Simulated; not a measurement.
# Zn2CaSb2La3Br3Ga, r2SCAN: a self-consistent calculation at fixed positions

Program: an electronic-structure code (development build), plane waves with its own PAW datasets. The cell is a stack of two films. It was generated, and needn't be a real material.

## Input

Lengths are in Å, energies in eV and positions fractional. Keys for the starting density, mixing and convergence are left out.

```yaml
crystal:
  lattice:
    - [8.170025, 0.038829, -0.015824]
    - [-0.032284, -6.857644, -0.01234]
    - [-0.013901, 0.013037, 7.152628]
  atoms:
    - { symbol: Zn, position: [0.897119, 0.402396, 0.162817] }
    - { symbol: Zn, position: [0.214025, 0.143844, 0.161361] }
    - { symbol: Ca, position: [0.555525, 0.771125, 0.15123] }
    - { symbol: Sb, position: [0.895004, 0.022858, 0.157449] }
    - { symbol: Sb, position: [0.219647, 0.515186, 0.165229] }
    - { symbol: La, position: [0.700023, 0.141012, 0.79232] }
    - { symbol: La, position: [0.198567, 0.128997, 0.788871] }
    - { symbol: La, position: [0.95211, 0.633006, 0.509063] }
    - { symbol: Br, position: [0.688853, 0.636826, 0.7975] }
    - { symbol: Br, position: [0.449148, 0.136509, 0.515654] }
    - { symbol: Br, position: [0.197731, 0.635352, 0.789869] }
    - { symbol: Ga, position: [0.947122, 0.12706, 0.505382] }
kpoints:
  mp_grid: { grid: [3, 3, 3], shift: [0.0, 0.5, 0.5] }
magnetization:
  spin_polarized: false
scf:
  occupations: { method: fermi_dirac }
  lower_state_search: "off"
hamiltonian:
  pseudopotentials: { kind: paw }
  xc: r2scan
basis:
  ecutwfc: 500
```

## Result

- Free energy: -52442.1156 eV per cell, -4370.1763 eV per atom (its zero depends on the PAW datasets)
- Energy extrapolated to zero smearing: -52441.9749 eV per cell
- Valence electrons: 131
- k-points at the start of the run: 14
- Spin: not polarised

Electrons near each atom are the smooth valence density's integral over a sphere (radii in Å: Zn 1.40, Ca 1.40, Sb 1.40, La 1.40, Br 1.40, Ga 1.40). The spheres may overlap, only waves up to 11 Å⁻¹ are summed, and the values aren't ionic charges.

| Atom | Electrons |
|---|---|
| Zn 1 | 11.21 |
| Zn 2 | 11.31 |
| Ca 3 | 8.30 |
| Sb 4 | 13.27 |
| Sb 5 | 13.17 |
| La 6 | 8.20 |
| La 7 | 8.23 |
| La 8 | 8.14 |
| Br 9 | 6.12 |
| Br 10 | 6.18 |
| Br 11 | 6.16 |
| Ga 12 | 12.11 |

Long-wave Fourier components of the smooth valence density, as its integral over the cell times exp(-iG·r), in electrons:

| h k l | d, Å | Re | Im |
|---|---|---|---|
| 1 0 0 | 8.170 | 31.2 | -1.59 |
| 0 0 1 | 7.153 | 11.8 | -18.8 |
| 0 1 0 | 6.857 | 9.04 | -18.1 |
| 1 0 -1 | 5.392 | -0.15 | 6.79 |
| 1 0 1 | 5.371 | -10.5 | -19.8 |
| 1 -1 0 | 5.277 | 5.36 | 22.0 |
| 1 1 0 | 5.228 | -3.71 | -5.65 |
| 0 1 -1 | 4.959 | -2.59 | -1.95 |
| 0 1 1 | 4.941 | -8.65 | 7.23 |
| 1 -1 1 | 4.247 | 21.1 | 7.21 |
| 1 -1 -1 | 4.246 | -14.9 | 15.7 |
| 1 1 -1 | 4.231 | 2.75 | -8.27 |
| 1 1 1 | 4.210 | -7.41 | -1.12 |
| 2 0 0 | 4.085 | -7.85 | 7.25 |

This state isn't known to be the ground state.
